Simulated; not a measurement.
# Bi2Lu2Te, r2SCAN: a self-consistent calculation at fixed positions

Program: an electronic-structure code (development build), plane waves with its own PAW datasets. The cell is a known structure type with other elements put in, at an estimated volume. It was generated, and needn't be a real material.

## Input

Lengths are in Å, energies in eV and positions fractional. Keys for the starting density, mixing and convergence are left out.

```yaml
crystal:
  lattice:
    - [4.224678, 0.0, 0.0]
    - [-2.112339, 3.658685, 0.0]
    - [-2.112339, 1.219562, 9.809101]
  atoms:
    - { symbol: Bi, position: [0.39806, 0.60194, 0.19418] }
    - { symbol: Bi, position: [0.60194, 0.39806, 0.80582] }
    - { symbol: Lu, position: [0.2116, 0.7884, 0.6348] }
    - { symbol: Lu, position: [0.7884, 0.2116, 0.3652] }
    - { symbol: Te, position: [0.0, 0.0, 0.0] }
kpoints:
  mp_grid: { grid: [5, 5, 2], shift: [0.0, 0.0, 0.5] }
magnetization:
  spin_polarized: false
scf:
  occupations: { method: fermi_dirac, width: 0.0223 }
  lower_state_search: "off"
hamiltonian:
  pseudopotentials: { kind: paw }
  xc: r2scan
basis:
  ecutwfc: 500
```

## Result

- Free energy: -61303.2361 eV per cell, -12260.6472 eV per atom (its zero depends on the PAW datasets)
- Energy extrapolated to zero smearing: -61303.2308 eV per cell
- Valence electrons: 96
- k-points at the start of the run: 15
- Spin: not polarised

Electrons near each atom are the smooth valence density's integral over a sphere (radii in Å: Bi 1.40, Lu 1.40, Te 1.40). The spheres may overlap, only waves up to 11 Å⁻¹ are summed, and the values aren't ionic charges.

| Atom | Electrons |
|---|---|
| Bi 1 | 13.04 |
| Bi 2 | 13.04 |
| Lu 3 | 22.79 |
| Lu 4 | 22.79 |
| Te 5 | 14.04 |

Long-wave Fourier components of the smooth valence density, as its integral over the cell times exp(-iG·r), in electrons:

| h k l | d, Å | Re | Im |
|---|---|---|---|
| 0 0 1 | 9.809 | -6.99 | 0.00 |
| 0 0 2 | 4.905 | -10.1 | 0.00 |
| 0 1 0 | 3.631 | 4.66 | 0.00 |
| 1 0 0 | 3.631 | 4.66 | 0.00 |
| 1 -1 -1 | 3.631 | 4.66 | 0.00 |
| 0 1 1 | 3.551 | -17.1 | 0.00 |
| 1 0 -1 | 3.551 | -17.1 | 0.00 |
| 1 -1 0 | 3.551 | -17.0 | 0.00 |
| 0 1 -1 | 3.276 | 16.0 | 0.00 |
| 1 0 1 | 3.276 | 16.0 | 0.00 |
| 1 -1 -2 | 3.276 | 16.0 | 0.00 |
| 0 0 3 | 3.270 | 24.7 | 0.00 |
| 0 1 2 | 3.107 | 58.6 | 0.00 |
| 1 0 -2 | 3.107 | 58.6 | 0.00 |

This state isn't known to be the ground state.
